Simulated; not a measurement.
# LaSi2Co2, r2SCANh: a self-consistent calculation at fixed positions

Program: an electronic-structure code (development build), plane waves with its own PAW datasets. The cell matches entry 1521864 of the Crystallography Open Database, at 0.991 times its volume per atom.

## Input

Lengths are in Å, energies in eV and positions fractional. Keys for the starting density, mixing and convergence are left out.

```yaml
crystal:
  lattice:
    - [0.0, 4.005613, 0.0]
    - [4.005613, 0.0, 0.0]
    - [2.002807, 2.002807, -5.024462]
  atoms:
    - { symbol: La, position: [0.0, 0.0, 0.0] }
    - { symbol: Si, position: [0.38, 0.38, 0.24] }
    - { symbol: Si, position: [0.62, 0.62, 0.76] }
    - { symbol: Co, position: [0.75, 0.25, 0.5], spin: 3.0 }
    - { symbol: Co, position: [0.25, 0.75, 0.5], spin: 3.0 }
kpoints:
  mp_grid: { grid: [5, 5, 4], shift: [0, 0, 0] }
magnetization:
  spin_polarized: true
scf:
  occupations: { method: fermi_dirac }
hamiltonian:
  pseudopotentials: { kind: paw }
  xc: r2scanh
basis:
  ecutwfc: 500
```

## Result

- Free energy: -17806.3255 eV per cell, -3561.2651 eV per atom (its zero depends on the PAW datasets)
- Energy extrapolated to zero smearing: -17806.3086 eV per cell
- Valence electrons: 53
- k-points at the start of the run: 33
- Spin: collinear
- Total spin moment of the cell: about 0.0 μB

Electrons near each atom are the smooth valence density's integral over a sphere (radii in Å: La 1.40, Si 1.40, Co 1.39). The spheres may overlap, only waves up to 11 Å⁻¹ are summed, and the values aren't ionic charges. The spin moments are the program's own, from other spheres that don't overlap.

| Atom | Electrons | Spin moment, μB |
|---|---|---|
| La 1 | 8.32 | 0.00 |
| Si 2 | 3.73 | 0.00 |
| Si 3 | 3.73 | 0.00 |
| Co 4 | 16.74 | 1.65 |
| Co 5 | 16.74 | -1.65 |

Long-wave Fourier components of the smooth valence density, as its integral over the cell times exp(-iG·r), in electrons:

| h k l | d, Å | Re | Im |
|---|---|---|---|
| 0 0 1 | 5.024 | -22.5 | 0.00 |
| 0 1 0 | 3.721 | 2.93 | 0.00 |
| 0 1 1 | 3.721 | 2.93 | 0.00 |
| 1 0 0 | 3.721 | 2.93 | 0.00 |
| 1 0 1 | 3.721 | 2.93 | 0.00 |
| 1 1 1 | 2.832 | -19.1 | 0.00 |
| 1 -1 0 | 2.832 | -19.1 | 0.00 |
| 0 1 2 | 2.570 | 3.70 | 0.00 |
| 1 0 2 | 2.570 | 3.70 | 0.00 |
| 0 1 -1 | 2.570 | 3.70 | 0.00 |
| 1 0 -1 | 2.570 | 3.70 | 0.00 |
| 0 0 2 | 2.512 | 24.2 | 0.00 |
| 1 1 2 | 2.467 | 25.1 | 0.00 |
| 1 1 0 | 2.467 | 25.1 | 0.00 |

This state isn't known to be the ground state.
